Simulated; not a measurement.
# Al3Zr3Ge2Au, a composed functional: a self-consistent calculation at fixed positions

Program: an electronic-structure code (development build), plane waves with its own PAW datasets. The cell is a known structure type with other elements put in, at an estimated volume. It was generated, and needn't be a real material.

## Input

Lengths are in Å, energies in eV and positions fractional. Keys for the starting density, mixing and convergence are left out.

```yaml
crystal:
  lattice:
    - [6.708089, 0.0, 0.0]
    - [0.0, 6.708089, 0.0]
    - [0.0, 0.0, 4.01292]
  atoms:
    - { symbol: Al, position: [0.2268, 0.0, 0.5] }
    - { symbol: Al, position: [0.7732, 0.7732, 0.5] }
    - { symbol: Al, position: [0.0, 0.2268, 0.5] }
    - { symbol: Zr, position: [0.5963, 0.0, 0.0] }
    - { symbol: Zr, position: [0.4037, 0.4037, 0.0] }
    - { symbol: Zr, position: [0.0, 0.5963, 0.0] }
    - { symbol: Ge, position: [0.33333, 0.66667, 0.5] }
    - { symbol: Ge, position: [0.66667, 0.33333, 0.5] }
    - { symbol: Au, position: [0.0, 0.0, 0.0] }
kpoints:
  mp_grid: { grid: [3, 3, 5], shift: [0.5, 0.5, 0.0] }
magnetization:
  spin_polarized: false
scf:
  occupations: { method: fermi_dirac }
  lower_state_search: "off"
hamiltonian:
  pseudopotentials: { kind: paw }
  xc: { exchange: slater, correlation: lyp }
basis:
  ecutwfc: 420
```

## Result

- Free energy: -34712.7613 eV per cell, -3856.9735 eV per atom (its zero depends on the PAW datasets)
- Energy extrapolated to zero smearing: -34712.6721 eV per cell
- Valence electrons: 92
- k-points at the start of the run: 12
- Spin: not polarised

Electrons near each atom are the smooth valence density's integral over a sphere (radii in Å: Al 1.40, Zr 1.40, Ge 1.40, Au 1.40). The spheres may overlap, only waves up to 11 Å⁻¹ are summed, and the values aren't ionic charges.

| Atom | Electrons |
|---|---|
| Al 1 | 2.54 |
| Al 2 | 2.18 |
| Al 3 | 2.54 |
| Zr 4 | 9.99 |
| Zr 5 | 10.10 |
| Zr 6 | 9.99 |
| Ge 7 | 13.10 |
| Ge 8 | 13.10 |
| Au 9 | 18.23 |

Long-wave Fourier components of the smooth valence density, as its integral over the cell times exp(-iG·r), in electrons:

| h k l | d, Å | Re | Im |
|---|---|---|---|
| 0 1 0 | 6.708 | 0.54 | 0.02 |
| 1 0 0 | 6.708 | 0.54 | 0.02 |
| 1 1 0 | 4.743 | 26.9 | 15.5 |
| 1 -1 0 | 4.743 | 0.11 | 0.00 |
| 0 0 1 | 4.013 | 11.7 | 0.00 |
| 0 1 1 | 3.444 | 17.9 | 0.02 |
| 0 1 -1 | 3.444 | 17.9 | 0.02 |
| 1 0 1 | 3.444 | 17.9 | 0.02 |
| 1 0 -1 | 3.444 | 17.9 | 0.02 |
| 0 2 0 | 3.354 | 13.0 | -0.08 |
| 2 0 0 | 3.354 | 13.0 | -0.08 |
| 1 1 1 | 3.064 | -15.1 | 13.5 |
| 1 1 -1 | 3.064 | -15.1 | 13.5 |
| 1 -1 1 | 3.064 | 17.2 | 0.00 |

This state isn't known to be the ground state.
